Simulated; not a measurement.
# Sr2F2Pb2Se4, r2SCAN: a self-consistent calculation at fixed positions

Program: an electronic-structure code (development build), plane waves with its own PAW datasets. The cell is a known structure type with other elements put in, at an estimated volume. It was generated, and needn't be a real material.

## Input

Lengths are in Å, energies in eV and positions fractional. Keys for the starting density, mixing and convergence are left out.

```yaml
crystal:
  lattice:
    - [4.150049, 0.0, 0.0]
    - [0.0, 4.150049, 0.0]
    - [0.0, 0.0, 14.054615]
  atoms:
    - { symbol: Sr, position: [0.25, 0.25, 0.1025] }
    - { symbol: Sr, position: [0.75, 0.75, 0.8975] }
    - { symbol: F, position: [0.75, 0.25, 0.0] }
    - { symbol: F, position: [0.25, 0.75, 0.0] }
    - { symbol: Pb, position: [0.25, 0.25, 0.6286] }
    - { symbol: Pb, position: [0.75, 0.75, 0.3714] }
    - { symbol: Se, position: [0.25, 0.25, 0.379] }
    - { symbol: Se, position: [0.75, 0.75, 0.621] }
    - { symbol: Se, position: [0.25, 0.25, 0.811] }
    - { symbol: Se, position: [0.75, 0.75, 0.189] }
kpoints:
  mp_grid: { grid: [4, 4, 2], shift: [0.5, 0.5, 0.5] }
magnetization:
  spin_polarized: false
scf:
  occupations: { method: fermi_dirac }
  lower_state_search: "off"
hamiltonian:
  pseudopotentials: { kind: paw }
  xc: r2scan
basis:
  ecutwfc: 500
```

## Result

- Free energy: -54497.0116 eV per cell, -5449.7012 eV per atom (its zero depends on the PAW datasets)
- Energy extrapolated to zero smearing: -54496.9497 eV per cell
- Valence electrons: 126
- k-points at the start of the run: 3
- Spin: not polarised

Electrons near each atom are the smooth valence density's integral over a sphere (radii in Å: Sr 1.40, F 0.96, Pb 1.40, Se 1.40). The spheres may overlap, only waves up to 11 Å⁻¹ are summed, and the values aren't ionic charges.

| Atom | Electrons |
|---|---|
| Sr 1 | 8.02 |
| Sr 2 | 8.02 |
| F 3 | 6.75 |
| F 4 | 6.75 |
| Pb 5 | 11.95 |
| Pb 6 | 11.95 |
| Se 7 | 14.94 |
| Se 8 | 14.94 |
| Se 9 | 15.11 |
| Se 10 | 15.11 |

Long-wave Fourier components of the smooth valence density, as its integral over the cell times exp(-iG·r), in electrons:

| h k l | d, Å | Re | Im |
|---|---|---|---|
| 0 0 1 | 14.055 | -0.48 | 0.00 |
| 0 0 2 | 7.027 | -2.85 | 0.00 |
| 0 0 3 | 4.685 | 16.3 | 0.00 |
| 0 1 1 | 3.980 | 12.4 | 0.00 |
| 0 1 -1 | 3.980 | -12.4 | 0.00 |
| 1 0 1 | 3.980 | 12.4 | 0.00 |
| 1 0 -1 | 3.980 | -12.4 | 0.00 |
| 0 1 2 | 3.573 | 12.8 | 0.00 |
| 0 1 -2 | 3.573 | -12.8 | 0.00 |
| 1 0 2 | 3.573 | 12.8 | 0.00 |
| 1 0 -2 | 3.573 | -12.8 | 0.00 |
| 0 0 4 | 3.514 | -37.1 | 0.00 |
| 0 1 3 | 3.107 | -25.0 | 0.00 |
| 0 1 -3 | 3.107 | 25.0 | 0.00 |

This state isn't known to be the ground state.
